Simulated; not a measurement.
# ScTa, r2SCAN: a self-consistent calculation at fixed positions

Program: an electronic-structure code (development build), plane waves with its own PAW datasets. The cell is a known structure type with other elements put in, at an estimated volume. It was generated, and needn't be a real material.

## Input

Lengths are in Å, energies in eV and positions fractional. Keys for the starting density, mixing and convergence are left out.

```yaml
crystal:
  lattice:
    - [0.0, 2.678909, 2.678909]
    - [2.678909, 0.0, 2.678909]
    - [2.678909, 2.678909, 0.0]
  atoms:
    - { symbol: Sc, position: [0.0, 0.0, 0.0] }
    - { symbol: Ta, position: [0.5, 0.5, 0.5] }
kpoints:
  mp_grid: { grid: [6, 6, 6], shift: [0.0, 0.0, 0.0] }
magnetization:
  spin_polarized: false
scf:
  occupations: { method: fermi_dirac }
  lower_state_search: "off"
hamiltonian:
  pseudopotentials: { kind: paw }
  xc: r2scan
basis:
  ecutwfc: 500
```

## Result

- Free energy: -12081.7287 eV per cell, -6040.8644 eV per atom (its zero depends on the PAW datasets)
- Energy extrapolated to zero smearing: -12081.6795 eV per cell
- Valence electrons: 24
- k-points at the start of the run: 16
- Spin: not polarised

Electrons near each atom are the smooth valence density's integral over a sphere (radii in Å: Sc 1.40, Ta 1.40). The spheres may overlap, only waves up to 11 Å⁻¹ are summed, and the values aren't ionic charges.

| Atom | Electrons |
|---|---|
| Sc 1 | 10.11 |
| Ta 2 | 11.34 |

Long-wave Fourier components of the smooth valence density, as its integral over the cell times exp(-iG·r), in electrons:

| h k l | d, Å | Re | Im |
|---|---|---|---|
| 0 0 1 | 3.093 | -0.26 | 0.00 |
| 0 1 0 | 3.093 | -0.26 | 0.00 |
| 1 0 0 | 3.093 | -0.26 | 0.00 |
| 1 1 1 | 3.093 | -0.26 | 0.00 |
| 0 1 1 | 2.679 | 11.4 | 0.00 |
| 1 0 1 | 2.679 | 11.4 | 0.00 |
| 1 1 0 | 2.679 | 11.4 | 0.00 |
| 0 1 -1 | 1.894 | 6.90 | 0.00 |
| 1 0 -1 | 1.894 | 6.90 | 0.00 |
| 1 1 2 | 1.894 | 6.90 | 0.00 |
| 1 2 1 | 1.894 | 6.90 | 0.00 |
| 1 -1 0 | 1.894 | 6.90 | 0.00 |
| 2 1 1 | 1.894 | 6.90 | 0.00 |
| 0 1 2 | 1.615 | 0.81 | 0.00 |

This state isn't known to be the ground state.
